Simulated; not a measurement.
# Pr2GeLi, PBE: a self-consistent calculation at fixed positions

Program: an electronic-structure code (development build), plane waves with its own PAW datasets. The cell is a known structure type with other elements put in, at an estimated volume. It was generated, and needn't be a real material.

## Input

Lengths are in Å, energies in eV and positions fractional. Keys for the starting density, mixing and convergence are left out.

```yaml
crystal:
  lattice:
    - [4.42753661, 0.0, 0.0]
    - [-2.2137683, 3.83435963, 0.0]
    - [0.0, 0.0, 7.01133683]
  atoms:
    - { symbol: Pr, position: [0.6667, 0.3333, 0.1275] }
    - { symbol: Pr, position: [0.3333, 0.6667, 0.6173] }
    - { symbol: Ge, position: [0.3333, 0.6667, 0.0] }
    - { symbol: Li, position: [0.0, 0.0, 0.4004] }
kpoints:
  mp_grid: { grid: [5, 5, 3], shift: [0.0, 0.0, 0.0] }
magnetization:
  spin_polarized: true
scf:
  occupations: { method: fermi_dirac }
hamiltonian:
  pseudopotentials: { kind: paw }
  xc: pbe
basis:
  ecutwfc: 420
```

## Result

- Free energy: -18367.5695 eV per cell, -4591.8924 eV per atom (its zero depends on the PAW datasets)
- Energy extrapolated to zero smearing: -18367.3604 eV per cell
- Valence electrons: 43
- k-points at the start of the run: 38 (the crystal's symmetry wasn't imposed)
- Spin: collinear
- Total spin moment of the cell: about 5.2 μB

Electrons near each atom are the smooth valence density's integral over a sphere (radii in Å: Pr 1.40, Ge 1.40, Li 1.40). The spheres may overlap, only waves up to 11 Å⁻¹ are summed, and the values aren't ionic charges. The spin moments are the program's own, from other spheres that don't overlap.

| Atom | Electrons | Spin moment, μB |
|---|---|---|
| Pr 1 | 10.56 | 1.98 |
| Pr 2 | 10.45 | 2.29 |
| Ge 3 | 13.25 | -0.04 |
| Li 4 | 2.71 | 0.21 |

Long-wave Fourier components of the smooth valence density, as its integral over the cell times exp(-iG·r), in electrons:

| h k l | d, Å | Re | Im |
|---|---|---|---|
| 0 0 1 | 7.011 | 10.4 | -2.07 |
| 0 1 0 | 3.834 | -10.9 | 9.59 |
| 1 0 0 | 3.834 | -10.9 | -9.59 |
| 1 -1 0 | 3.834 | -10.9 | 9.59 |
| 0 0 2 | 3.506 | 11.8 | -11.6 |
| 0 1 1 | 3.364 | -14.4 | 0.03 |
| 0 1 -1 | 3.364 | 1.27 | 1.88 |
| 1 0 1 | 3.364 | 1.27 | -1.88 |
| 1 0 -1 | 3.364 | -14.4 | -0.03 |
| 1 -1 1 | 3.364 | -14.4 | 0.03 |
| 1 -1 -1 | 3.364 | 1.26 | 1.88 |
| 0 1 2 | 2.587 | -4.02 | 14.2 |
| 0 1 -2 | 2.587 | -4.00 | 1.98 |
| 1 0 2 | 2.587 | -4.00 | -1.98 |

This state isn't known to be the ground state. An open f shell has many self-consistent states, and a run often ends in a higher one.
